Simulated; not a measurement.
# IrCs2F5, a composed functional: a self-consistent calculation at fixed positions

Program: an electronic-structure code (development build), plane waves with its own PAW datasets. The cell is a crystal's, with a point defect. It was generated, and needn't be a real material.

## Input

Lengths are in Å, energies in eV and positions fractional. Keys for the starting density, mixing and convergence are left out.

```yaml
crystal:
  lattice:
    - [6.296797, 0.061473, -0.00043]
    - [-3.095161, 5.409865, -0.023103]
    - [-0.000345, -0.021604, 5.179002]
  atoms:
    - { symbol: Ir, position: [0.009691, 0.026496, 0.504793] }
    - { symbol: Cs, position: [0.646407, 0.306113, 0.173595] }
    - { symbol: Cs, position: [0.337067, 0.656083, 0.813518] }
    - { symbol: F, position: [0.086247, 0.262598, 0.303597] }
    - { symbol: F, position: [0.134463, 0.843677, 0.259044] }
    - { symbol: F, position: [0.283548, 0.156307, 0.676723] }
    - { symbol: F, position: [0.843021, 0.699332, 0.707312] }
    - { symbol: F, position: [0.853164, 0.152764, 0.724914] }
kpoints:
  mp_grid: { grid: [4, 4, 4], shift: [0.5, 0.5, 0.5] }
magnetization:
  spin_polarized: false
scf:
  occupations: { method: fermi_dirac, width: 0.0247 }
  lower_state_search: "off"
hamiltonian:
  pseudopotentials: { kind: paw }
  xc: { exchange: r2scan, correlation: pbesol }
basis:
  ecutwfc: 500
```

## Result

- Free energy: -27411.1529 eV per cell, -3426.3941 eV per atom (its zero depends on the PAW datasets)
- Energy extrapolated to zero smearing: -27411.1529 eV per cell
- Valence electrons: 70
- k-points at the start of the run: 32
- Spin: not polarised

Electrons near each atom are the smooth valence density's integral over a sphere (radii in Å: Ir 1.40, Cs 1.40, F 0.96). The spheres may overlap, only waves up to 11 Å⁻¹ are summed, and the values aren't ionic charges.

| Atom | Electrons |
|---|---|
| Ir 1 | 17.37 |
| Cs 2 | 6.68 |
| Cs 3 | 6.69 |
| F 4 | 7.01 |
| F 5 | 6.72 |
| F 6 | 6.90 |
| F 7 | 6.74 |
| F 8 | 6.79 |

Long-wave Fourier components of the smooth valence density, as its integral over the cell times exp(-iG·r), in electrons:

| h k l | d, Å | Re | Im |
|---|---|---|---|
| 1 0 0 | 5.496 | 23.6 | -5.24 |
| 0 1 0 | 5.440 | 16.8 | -8.58 |
| 1 -1 0 | 5.404 | 16.0 | -2.51 |
| 0 0 1 | 5.179 | -16.9 | 6.73 |
| 1 0 -1 | 3.777 | -11.0 | 5.31 |
| 0 1 -1 | 3.767 | -10.9 | 3.49 |
| 1 0 1 | 3.761 | -22.3 | -0.01 |
| 1 -1 1 | 3.747 | -21.7 | 4.89 |
| 0 1 1 | 3.735 | -18.2 | 5.80 |
| 1 -1 -1 | 3.731 | -11.8 | -5.89 |
| 1 1 0 | 3.169 | 13.8 | -5.85 |
| 2 -1 0 | 3.148 | 12.1 | 0.19 |
| 1 -2 0 | 3.116 | 0.27 | 2.47 |
| 2 0 0 | 2.748 | 0.81 | 0.99 |

This state isn't known to be the ground state.
